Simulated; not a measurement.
# Te4Al5, PBE: a self-consistent calculation at fixed positions

Program: an electronic-structure code (development build), plane waves with its own PAW datasets. The cell is a known structure type with other elements put in, then strained and with its atoms displaced. It was generated, and needn't be a real material.

## Input

Lengths are in Å, energies in eV and positions fractional. Keys for the starting density, mixing and convergence are left out.

```yaml
crystal:
  lattice:
    - [-0.003084, 0.000663, 3.70174]
    - [4.986135, -4.952029, 1.845821]
    - [4.997489, 4.960299, -1.854132]
  atoms:
    - { symbol: Te, position: [0.272949, 0.795336, 0.334626] }
    - { symbol: Te, position: [0.059551, 0.659359, 0.790656] }
    - { symbol: Te, position: [0.713855, 0.212423, 0.672012] }
    - { symbol: Te, position: [0.947302, 0.335414, 0.206112] }
    - { symbol: Al, position: [0.012309, 0.995865, 0.001576] }
    - { symbol: Al, position: [0.415012, 0.924484, 0.692197] }
    - { symbol: Al, position: [0.316507, 0.310139, 0.931523] }
    - { symbol: Al, position: [0.613557, 0.072219, 0.330085] }
    - { symbol: Al, position: [0.685867, 0.685098, 0.058703] }
kpoints:
  mp_grid: { grid: [5, 3, 3], shift: [0.0, 0.0, 0.5] }
magnetization:
  spin_polarized: false
scf:
  occupations: { method: fermi_dirac }
  lower_state_search: "off"
hamiltonian:
  pseudopotentials: { kind: paw }
  xc: pbe
basis:
  ecutwfc: 420
```

## Result

- Free energy: -30604.6651 eV per cell, -3400.5183 eV per atom (its zero depends on the PAW datasets)
- Energy extrapolated to zero smearing: -30604.6102 eV per cell
- Valence electrons: 79
- k-points at the start of the run: 23
- Spin: not polarised

Electrons near each atom are the smooth valence density's integral over a sphere (radii in Å: Te 1.40, Al 1.40). The spheres may overlap, only waves up to 11 Å⁻¹ are summed, and the values aren't ionic charges.

| Atom | Electrons |
|---|---|
| Te 1 | 14.32 |
| Te 2 | 14.37 |
| Te 3 | 14.36 |
| Te 4 | 14.33 |
| Al 5 | 2.25 |
| Al 6 | 2.29 |
| Al 7 | 2.33 |
| Al 8 | 2.28 |
| Al 9 | 2.29 |

Long-wave Fourier components of the smooth valence density, as its integral over the cell times exp(-iG·r), in electrons:

| h k l | d, Å | Re | Im |
|---|---|---|---|
| 0 0 1 | 7.040 | -1.95 | 0.60 |
| 0 1 0 | 7.029 | -3.10 | -0.35 |
| 0 1 1 | 4.992 | -7.06 | -1.30 |
| 0 1 -1 | 4.957 | -7.84 | 0.29 |
| 0 0 2 | 3.520 | -28.4 | 0.32 |
| 0 2 0 | 3.514 | -27.2 | 0.64 |
| 1 0 -1 | 3.473 | 17.3 | 1.30 |
| 1 1 0 | 3.469 | 13.6 | 0.35 |
| 1 0 0 | 3.468 | 14.6 | -0.53 |
| 1 1 -1 | 3.467 | 16.6 | -0.34 |
| 0 1 2 | 3.156 | -17.5 | 1.35 |
| 0 2 1 | 3.153 | 29.7 | -0.51 |
| 0 1 -2 | 3.139 | 29.1 | 0.07 |
| 0 2 -1 | 3.135 | -18.6 | -0.33 |

This state isn't known to be the ground state.
